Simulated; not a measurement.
# La4S4, PBE: a self-consistent calculation at fixed positions

Program: an electronic-structure code (development build), plane waves with its own PAW datasets. The cell is disordered. It was generated, and needn't be a real material.

## Input

Lengths are in Å, energies in eV and positions fractional. Keys for the starting density, mixing and convergence are left out.

```yaml
crystal:
  lattice:
    - [5.657818, -0.647427, 0.464447]
    - [-0.438099, 5.640584, 0.208094]
    - [-0.092673, -0.212434, 6.573427]
  atoms:
    - { symbol: La, position: [0.724478, 0.279051, 0.627503] }
    - { symbol: La, position: [0.214153, 0.346103, 0.898595] }
    - { symbol: La, position: [0.217947, 0.11744, 0.381723] }
    - { symbol: La, position: [0.837196, 0.639729, 0.19242] }
    - { symbol: S, position: [0.166148, 0.605459, 0.51394] }
    - { symbol: S, position: [0.54573, 0.805406, 0.909244] }
    - { symbol: S, position: [0.186352, 0.835994, 0.797768] }
    - { symbol: S, position: [0.604026, 0.173988, 0.066369] }
kpoints:
  mp_grid: { grid: [3, 3, 3], shift: [0.5, 0.5, 0.0] }
magnetization:
  spin_polarized: false
scf:
  occupations: { method: fermi_dirac }
  lower_state_search: "off"
hamiltonian:
  pseudopotentials: { kind: paw }
  xc: pbe
basis:
  ecutwfc: 420
```

## Result

- Free energy: -28613.3590 eV per cell, -3576.6699 eV per atom (its zero depends on the PAW datasets)
- Energy extrapolated to zero smearing: -28613.2246 eV per cell
- Valence electrons: 68
- k-points at the start of the run: 14
- Spin: not polarised

Electrons near each atom are the smooth valence density's integral over a sphere (radii in Å: La 1.40, S 1.32). The spheres may overlap, only waves up to 11 Å⁻¹ are summed, and the values aren't ionic charges.

| Atom | Electrons |
|---|---|
| La 1 | 8.34 |
| La 2 | 8.39 |
| La 3 | 8.35 |
| La 4 | 8.29 |
| S 5 | 5.44 |
| S 6 | 5.43 |
| S 7 | 5.44 |
| S 8 | 5.43 |

Long-wave Fourier components of the smooth valence density, as its integral over the cell times exp(-iG·r), in electrons:

| h k l | d, Å | Re | Im |
|---|---|---|---|
| 0 0 1 | 6.560 | 3.00 | 3.45 |
| 1 0 0 | 5.598 | 2.11 | -5.19 |
| 0 1 0 | 5.561 | -2.69 | -6.37 |
| 1 0 1 | 4.421 | -1.46 | -0.23 |
| 1 -1 0 | 4.377 | -4.39 | -6.85 |
| 0 1 1 | 4.283 | 1.87 | 2.86 |
| 0 1 -1 | 4.202 | -2.65 | 4.17 |
| 1 0 -1 | 4.112 | -9.63 | 5.62 |
| 1 -1 1 | 3.714 | -4.48 | -2.58 |
| 1 1 0 | 3.621 | -5.22 | 0.21 |
| 1 -1 -1 | 3.572 | 11.0 | 10.8 |
| 0 0 2 | 3.280 | 1.94 | 3.09 |
| 1 1 1 | 3.253 | -8.45 | 9.72 |
| 1 1 -1 | 3.092 | -4.91 | -6.03 |

This state isn't known to be the ground state.
